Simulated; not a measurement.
# Nd2Cd2S4O2, PBE: a self-consistent calculation at fixed positions

Program: an electronic-structure code (development build), plane waves with its own PAW datasets. The cell is a known structure type with other elements put in, at an estimated volume. It was generated, and needn't be a real material.

## Input

Lengths are in Å, energies in eV and positions fractional. Keys for the starting density, mixing and convergence are left out.

```yaml
crystal:
  lattice:
    - [3.97546642, 0.0, 0.0]
    - [0.0, 3.98063925, 0.0]
    - [0.0, 0.0, 12.65410208]
  atoms:
    - { symbol: Nd, position: [0.25, 0.25, 0.09587], spin: 3.0 }
    - { symbol: Nd, position: [0.75, 0.75, 0.90413], spin: 3.0 }
    - { symbol: Cd, position: [0.25, 0.25, 0.6086] }
    - { symbol: Cd, position: [0.75, 0.75, 0.3914] }
    - { symbol: S, position: [0.25, 0.25, 0.4125] }
    - { symbol: S, position: [0.75, 0.75, 0.5875] }
    - { symbol: S, position: [0.25, 0.25, 0.7944] }
    - { symbol: S, position: [0.75, 0.75, 0.2056] }
    - { symbol: O, position: [0.75, 0.25, 0.0] }
    - { symbol: O, position: [0.25, 0.75, 0.0] }
kpoints:
  mp_grid: { grid: [5, 5, 2], shift: [0.0, 0.5, 0.0] }
magnetization:
  spin_polarized: true
scf:
  occupations: { method: cold, width: 0.1141 }
hamiltonian:
  pseudopotentials: { kind: paw }
  xc: pbe
basis:
  ecutwfc: 420
```

## Result

- Free energy: -35924.6564 eV per cell, -3592.4656 eV per atom (its zero depends on the PAW datasets)
- Energy extrapolated to zero smearing: -35924.6673 eV per cell
- Valence electrons: 104
- k-points at the start of the run: 26 (the crystal's symmetry wasn't imposed)
- Spin: collinear
- Total spin moment of the cell: about 5.4 μB

Electrons near each atom are the smooth valence density's integral over a sphere (radii in Å: Nd 1.40, Cd 1.40, S 1.32, O 0.95). The spheres may overlap, only waves up to 11 Å⁻¹ are summed, and the values aren't ionic charges. The spin moments are the program's own, from other spheres that don't overlap.

| Atom | Electrons | Spin moment, μB |
|---|---|---|
| Nd 1 | 11.52 | 2.75 |
| Nd 2 | 11.52 | 2.75 |
| Cd 3 | 18.78 | 0.00 |
| Cd 4 | 18.78 | 0.00 |
| S 5 | 5.21 | 0.00 |
| S 6 | 5.21 | 0.00 |
| S 7 | 5.32 | -0.08 |
| S 8 | 5.32 | -0.08 |
| O 9 | 5.69 | -0.11 |
| O 10 | 5.69 | -0.09 |

Long-wave Fourier components of the smooth valence density, as its integral over the cell times exp(-iG·r), in electrons:

| h k l | d, Å | Re | Im |
|---|---|---|---|
| 0 0 1 | 12.654 | -3.13 | 0.00 |
| 0 0 2 | 6.327 | 22.8 | 0.00 |
| 0 0 3 | 4.218 | 15.6 | 0.00 |
| 0 1 1 | 3.797 | 13.2 | 0.01 |
| 0 1 -1 | 3.797 | -13.2 | 0.01 |
| 1 0 1 | 3.793 | 13.2 | -0.01 |
| 1 0 -1 | 3.793 | -13.2 | -0.01 |
| 0 1 2 | 3.369 | -33.2 | 0.01 |
| 0 1 -2 | 3.369 | 33.2 | 0.00 |
| 1 0 2 | 3.366 | -33.1 | -0.01 |
| 1 0 -2 | 3.366 | 33.1 | 0.00 |
| 0 0 4 | 3.163 | -27.2 | 0.00 |
| 0 1 3 | 2.895 | 2.85 | 0.01 |
| 0 1 -3 | 2.895 | -2.85 | 0.00 |

This state isn't known to be the ground state. An open f shell has many self-consistent states, and a run often ends in a higher one.
